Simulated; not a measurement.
# Li4Y4O8, r2SCAN: a self-consistent calculation at fixed positions

Program: an electronic-structure code (development build), plane waves with its own PAW datasets. The cell is strained, with displaced atoms. It was generated, and needn't be a real material.

## Input

Lengths are in Å, energies in eV and positions fractional. Keys for the starting density, mixing and convergence are left out.

```yaml
crystal:
  lattice:
    - [6.144585, -0.215335, 0.110072]
    - [-0.217622, 6.089934, 0.012314]
    - [-2.905833, 0.116099, 5.504461]
  atoms:
    - { symbol: Li, position: [0.264708, 0.608086, 0.983494] }
    - { symbol: Li, position: [0.781577, 0.12869, 0.502605] }
    - { symbol: Li, position: [0.747491, 0.371373, 0.984229] }
    - { symbol: Li, position: [0.212112, 0.830297, 0.468929] }
    - { symbol: "Y", position: [0.252299, 0.154026, 0.964443] }
    - { symbol: "Y", position: [0.79138, 0.606583, 0.543652] }
    - { symbol: "Y", position: [0.70341, 0.889476, 0.993175] }
    - { symbol: "Y", position: [0.240569, 0.360718, 0.463219] }
    - { symbol: O, position: [0.986342, 0.175779, 0.146928] }
    - { symbol: O, position: [0.985861, 0.584932, 0.309814] }
    - { symbol: O, position: [0.036248, 0.857722, 0.807209] }
    - { symbol: O, position: [0.053202, 0.371668, 0.702458] }
    - { symbol: O, position: [0.464167, 0.079869, 0.741193] }
    - { symbol: O, position: [0.596074, 0.597435, 0.75154] }
    - { symbol: O, position: [0.50936, 0.890245, 0.256499] }
    - { symbol: O, position: [0.438284, 0.349, 0.233868] }
kpoints:
  mp_grid: { grid: [4, 3, 3], shift: [0.0, 0.0, 0.0] }
magnetization:
  spin_polarized: false
scf:
  occupations: { method: tetrahedron }
  lower_state_search: "off"
hamiltonian:
  pseudopotentials: { kind: paw }
  xc: r2scan
basis:
  ecutwfc: 500
```

## Result

- Free energy: -20833.1668 eV per cell, -1302.0729 eV per atom (its zero depends on the PAW datasets)
- Valence electrons: 104
- k-points at the start of the run: 19
- Spin: not polarised

Electrons near each atom are the smooth valence density's integral over a sphere (radii in Å: Li 1.40, Y 1.40, O 0.95). The spheres may overlap, only waves up to 11 Å⁻¹ are summed, and the values aren't ionic charges.

| Atom | Electrons |
|---|---|
| Li 1 | 2.94 |
| Li 2 | 2.73 |
| Li 3 | 3.48 |
| Li 4 | 2.87 |
| Y 5 | 9.53 |
| Y 6 | 9.16 |
| Y 7 | 9.12 |
| Y 8 | 9.23 |
| O 9 | 5.75 |
| O 10 | 5.77 |
| O 11 | 5.71 |
| O 12 | 5.86 |
| O 13 | 5.76 |
| O 14 | 5.75 |
| O 15 | 5.62 |
| O 16 | 5.79 |

Long-wave Fourier components of the smooth valence density, as the integral over the cell of the density times exp(-iG·r), in electrons:

| h k l | d, Å | Re | Im |
|---|---|---|---|
| 0 1 0 | 6.079 | -2.81 | -5.07 |
| 0 0 1 | 5.556 | 2.21 | 3.51 |
| 1 0 0 | 5.478 | 1.96 | -2.66 |
| 1 0 -1 | 5.260 | -1.57 | -1.31 |
| 1 -1 0 | 4.197 | 10.7 | 0.46 |
| 0 1 1 | 4.113 | 14.2 | -0.93 |
| 1 -1 -1 | 4.109 | -2.53 | 0.31 |
| 0 1 -1 | 4.089 | 21.8 | -3.81 |
| 1 1 0 | 3.952 | -24.5 | -2.29 |
| 1 1 -1 | 3.858 | -0.25 | -1.41 |
| 1 0 1 | 3.239 | -5.09 | 1.34 |
| 1 0 -2 | 3.104 | -1.27 | 2.09 |
| 2 0 -1 | 3.063 | -9.32 | 0.28 |
| 0 2 0 | 3.039 | 0.30 | 2.11 |

This state isn't known to be the ground state.
